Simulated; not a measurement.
# TbO4BrBi2, a composed functional: a self-consistent calculation at fixed positions

Program: an electronic-structure code (development build), plane waves with its own PAW datasets. The cell is strained, with displaced atoms. It was generated, and needn't be a real material.

## Input

Lengths are in Å, energies in eV and positions fractional. Keys for the starting density, mixing and convergence are left out.

```yaml
crystal:
  lattice:
    - [3.824379, -0.010457, 0.013782]
    - [-0.010457, 3.862846, 0.019439]
    - [0.032525, 0.045876, 9.144285]
  atoms:
    - { symbol: Tb, position: [0.018434, 0.990747, 0.003874] }
    - { symbol: O, position: [0.480473, 0.94802, 0.850559] }
    - { symbol: O, position: [0.983724, 0.532575, 0.852494] }
    - { symbol: O, position: [0.489207, 0.965506, 0.161018] }
    - { symbol: O, position: [0.982937, 0.525013, 0.149611] }
    - { symbol: Br, position: [0.970296, 0.95488, 0.489557] }
    - { symbol: Bi, position: [0.522837, 0.527313, 0.732537] }
    - { symbol: Bi, position: [0.518749, 0.515069, 0.277498] }
kpoints:
  mp_grid: { grid: [5, 5, 2], shift: [0.0, 0.0, 0.5] }
magnetization:
  spin_polarized: false
scf:
  occupations: { method: fermi_dirac }
  lower_state_search: "off"
hamiltonian:
  pseudopotentials: { kind: paw }
  xc: { exchange: { pbe: 0.63, rpbe: 0.37 }, correlation: pbe }
basis:
  ecutwfc: 420
```

## Result

- Free energy: -39808.8218 eV per cell, -4976.1027 eV per atom (its zero depends on the PAW datasets)
- Energy extrapolated to zero smearing: -39808.4818 eV per cell
- Valence electrons: 80
- k-points at the start of the run: 25
- Spin: not polarised

Electrons near each atom are the smooth valence density's integral over a sphere (radii in Å: Tb 1.40, O 0.95, Br 1.40, Bi 1.40). The spheres may overlap, only waves up to 11 Å⁻¹ are summed, and the values aren't ionic charges.

| Atom | Electrons |
|---|---|
| Tb 1 | 16.98 |
| O 2 | 5.78 |
| O 3 | 5.73 |
| O 4 | 5.74 |
| O 5 | 5.72 |
| Br 6 | 6.10 |
| Bi 7 | 12.97 |
| Bi 8 | 12.87 |

Long-wave Fourier components of the smooth valence density, as its integral over the cell times exp(-iG·r), in electrons:

| h k l | d, Å | Re | Im |
|---|---|---|---|
| 0 0 1 | 9.144 | 21.0 | -1.03 |
| 0 0 2 | 4.572 | -8.33 | 1.55 |
| 0 1 0 | 3.863 | -1.84 | 9.08 |
| 1 0 0 | 3.824 | -1.60 | 1.78 |
| 0 1 1 | 3.571 | 10.5 | 1.20 |
| 0 1 -1 | 3.545 | 12.8 | 2.80 |
| 1 0 1 | 3.537 | 12.3 | -2.84 |
| 1 0 -1 | 3.519 | 12.3 | -1.99 |
| 0 0 3 | 3.048 | -2.09 | -0.93 |
| 0 1 2 | 2.965 | 27.5 | -2.79 |
| 1 0 2 | 2.944 | 29.5 | -3.94 |
| 0 1 -2 | 2.936 | 28.7 | -0.73 |
| 1 0 -2 | 2.923 | 29.1 | -1.32 |
| 1 -1 0 | 2.725 | 10.5 | -3.01 |

This state isn't known to be the ground state.
